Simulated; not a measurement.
# FB, PBE: a self-consistent calculation at fixed positions

Program: an electronic-structure code (development build), plane waves with its own PAW datasets. The system is an isolated atom, molecule or cluster in a periodic box.

## Input

Lengths are in Å, energies in eV and positions fractional. Keys for the starting density, mixing and convergence are left out.

```yaml
crystal:
  lattice:
    - [9.560931, 0.0, 0.0]
    - [0.0, 9.695676, 0.0]
    - [0.0, 0.0, 9.502593]
  atoms:
    - { symbol: F, position: [0.484833257, 0.449078144, 0.549910304], spin: 1.0 }
    - { symbol: B, position: [0.515166743, 0.550921856, 0.450089696], spin: 1.0 }
kpoints:
  mp_grid: { grid: [1, 1, 1], shift: [0.0, 0.0, 0.0] }
magnetization:
  spin_polarized: true
scf:
  occupations: { method: fermi_dirac }
hamiltonian:
  pseudopotentials: { kind: paw }
  xc: pbe
basis:
  ecutwfc: 420
```

## Result

- Free energy: -961.9301 eV per cell, -480.9650 eV per atom (its zero depends on the PAW datasets)
- Energy extrapolated to zero smearing: -961.9301 eV per cell
- Valence electrons: 10
- k-points at the start of the run: 1
- Spin: collinear, with every site's spin moment under 0.01 μB

Electrons near each atom are the smooth valence density's integral over a sphere (radii in Å: F 0.96, B 1.15). The spheres may overlap, only waves up to 11 Å⁻¹ are summed, and the values aren't ionic charges.

| Atom | Electrons |
|---|---|
| F 1 | 6.72 |
| B 2 | 2.95 |

Long-wave Fourier components of the smooth valence density, as its integral over the cell times exp(-iG·r), in electrons:

| h k l | d, Å | Re | Im |
|---|---|---|---|
| 0 1 0 | 9.696 | -9.02 | -1.26 |
| 1 0 0 | 9.561 | -9.49 | -0.38 |
| 0 0 1 | 9.503 | -9.02 | 1.23 |
| 1 1 0 | 6.808 | 8.27 | 1.64 |
| 1 -1 0 | 6.808 | 8.88 | -0.90 |
| 0 1 1 | 6.787 | 9.13 | 0.03 |
| 0 1 -1 | 6.787 | 7.17 | 2.46 |
| 1 0 1 | 6.740 | 8.88 | -0.87 |
| 1 0 -1 | 6.740 | 8.28 | 1.62 |
| 1 1 1 | 5.534 | -8.68 | -0.41 |
| 1 1 -1 | 5.534 | -6.30 | -2.81 |
| 1 -1 1 | 5.534 | -7.37 | 2.12 |
| 1 -1 -1 | 5.534 | -8.70 | -0.36 |
| 0 2 0 | 4.848 | 6.59 | 2.50 |

This state isn't known to be the ground state.
